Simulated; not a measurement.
# Sn4O8Cd2, r2SCAN: a self-consistent calculation at fixed positions

Program: an electronic-structure code (development build), plane waves with its own PAW datasets. The cell is a known structure type with other elements put in, at an estimated volume. It was generated, and needn't be a real material.

## Input

Lengths are in Å, energies in eV and positions fractional. Keys for the starting density, mixing and convergence are left out.

```yaml
crystal:
  lattice:
    - [0.0, 4.54914, 4.54914]
    - [4.54914, 0.0, 4.54914]
    - [4.54914, 4.54914, 0.0]
  atoms:
    - { symbol: Sn, position: [0.625, 0.625, 0.625] }
    - { symbol: Sn, position: [0.125, 0.625, 0.625] }
    - { symbol: Sn, position: [0.625, 0.625, 0.125] }
    - { symbol: Sn, position: [0.625, 0.125, 0.625] }
    - { symbol: O, position: [0.865, 0.865, 0.865] }
    - { symbol: O, position: [0.845, 0.385, 0.385] }
    - { symbol: O, position: [0.865, 0.865, 0.405] }
    - { symbol: O, position: [0.385, 0.845, 0.385] }
    - { symbol: O, position: [0.405, 0.865, 0.865] }
    - { symbol: O, position: [0.385, 0.385, 0.385] }
    - { symbol: O, position: [0.865, 0.405, 0.865] }
    - { symbol: O, position: [0.385, 0.385, 0.845] }
    - { symbol: Cd, position: [0.0, 0.0, 0.0] }
    - { symbol: Cd, position: [0.25, 0.25, 0.25] }
kpoints:
  mp_grid: { grid: [4, 4, 4], shift: [0.0, 0.0, 0.0] }
magnetization:
  spin_polarized: false
scf:
  occupations: { method: fermi_dirac }
  lower_state_search: "off"
hamiltonian:
  pseudopotentials: { kind: paw }
  xc: r2scan
basis:
  ecutwfc: 500
```

## Result

- Free energy: -45234.7009 eV per cell, -3231.0501 eV per atom (its zero depends on the PAW datasets)
- Energy extrapolated to zero smearing: -45234.6188 eV per cell
- Valence electrons: 144
- k-points at the start of the run: 8
- Spin: not polarised

Electrons near each atom are the smooth valence density's integral over a sphere (radii in Å: Sn 1.40, O 0.95, Cd 1.40). The spheres may overlap, only waves up to 11 Å⁻¹ are summed, and the values aren't ionic charges.

| Atom | Electrons |
|---|---|
| Sn 1 | 12.42 |
| Sn 2 | 12.42 |
| Sn 3 | 12.42 |
| Sn 4 | 12.42 |
| O 5 | 5.74 |
| O 6 | 5.74 |
| O 7 | 5.74 |
| O 8 | 5.74 |
| O 9 | 5.74 |
| O 10 | 5.74 |
| O 11 | 5.74 |
| O 12 | 5.74 |
| Cd 13 | 18.94 |
| Cd 14 | 18.94 |

Long-wave Fourier components of the smooth valence density, as its integral over the cell times exp(-iG·r), in electrons:

| h k l | d, Å | Re | Im |
|---|---|---|---|
| 0 0 1 | 5.253 | -1.60 | 1.60 |
| 0 1 0 | 5.253 | -1.60 | 1.60 |
| 1 0 0 | 5.253 | -1.60 | 1.60 |
| 1 1 1 | 5.253 | -1.60 | -1.60 |
| 0 1 -1 | 3.217 | 28.7 | 0.00 |
| 1 0 -1 | 3.217 | 28.7 | 0.00 |
| 1 1 2 | 3.217 | 28.7 | 0.00 |
| 1 -1 0 | 3.217 | 28.7 | 0.00 |
| 1 2 1 | 3.217 | 28.7 | 0.00 |
| 2 1 1 | 3.217 | 28.7 | 0.00 |
| 0 1 2 | 2.743 | 22.5 | 22.5 |
| 0 2 1 | 2.743 | 22.5 | 22.5 |
| 1 0 2 | 2.743 | 22.5 | 22.5 |
| 1 1 -1 | 2.743 | 22.5 | -22.5 |

This state isn't known to be the ground state.
